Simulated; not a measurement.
# O2Zr, PBE: a self-consistent calculation at fixed positions

Program: an electronic-structure code (development build), plane waves with its own PAW datasets. The cell is a known structure type with other elements put in, at an estimated volume. It was generated, and needn't be a real material.

## Input

Lengths are in Å, energies in eV and positions fractional. Keys for the starting density, mixing and convergence are left out.

```yaml
crystal:
  lattice:
    - [-1.767708, 1.767708, 2.24619]
    - [1.767708, -1.767708, 2.24619]
    - [1.767708, 1.767708, -2.24619]
  atoms:
    - { symbol: O, position: [0.75, 0.25, 0.5] }
    - { symbol: O, position: [0.25, 0.75, 0.5] }
    - { symbol: Zr, position: [0.0, 0.0, 0.0] }
kpoints:
  mp_grid: { grid: [6, 6, 7], shift: [0.5, 0.5, 0.0] }
magnetization:
  spin_polarized: false
scf:
  occupations: { method: fermi_dirac, width: 0.0352 }
  lower_state_search: "off"
hamiltonian:
  pseudopotentials: { kind: paw }
  xc: pbe
basis:
  ecutwfc: 420
```

## Result

- Free energy: -5322.5901 eV per cell, -1774.1967 eV per atom (its zero depends on the PAW datasets)
- Energy extrapolated to zero smearing: -5322.5901 eV per cell
- Valence electrons: 24
- k-points at the start of the run: 75
- Spin: not polarised

Electrons near each atom are the smooth valence density's integral over a sphere (radii in Å: O 0.95, Zr 1.40). The spheres may overlap, only waves up to 11 Å⁻¹ are summed, and the values aren't ionic charges.

| Atom | Electrons |
|---|---|
| O 1 | 5.95 |
| O 2 | 5.95 |
| Zr 3 | 10.82 |

Long-wave Fourier components of the smooth valence density, as its integral over the cell times exp(-iG·r), in electrons:

| h k l | d, Å | Re | Im |
|---|---|---|---|
| 0 1 0 | 2.778 | 5.43 | 0.00 |
| 0 1 -1 | 2.778 | 5.43 | 0.00 |
| 1 0 0 | 2.778 | 5.43 | 0.00 |
| 1 0 -1 | 2.778 | 5.43 | 0.00 |
| 0 0 1 | 2.500 | -3.34 | 0.00 |
| 1 -1 0 | 2.500 | -3.34 | 0.00 |
| 1 1 -1 | 2.246 | -3.23 | 0.00 |
| 1 -1 1 | 1.768 | 7.52 | 0.00 |
| 1 -1 -1 | 1.768 | 7.52 | 0.00 |
| 0 2 -1 | 1.671 | 6.70 | 0.00 |
| 1 1 0 | 1.671 | 6.70 | 0.00 |
| 1 1 -2 | 1.671 | 6.70 | 0.00 |
| 2 0 -1 | 1.671 | 6.70 | 0.00 |
| 0 1 1 | 1.491 | 1.39 | 0.00 |

This state isn't known to be the ground state.
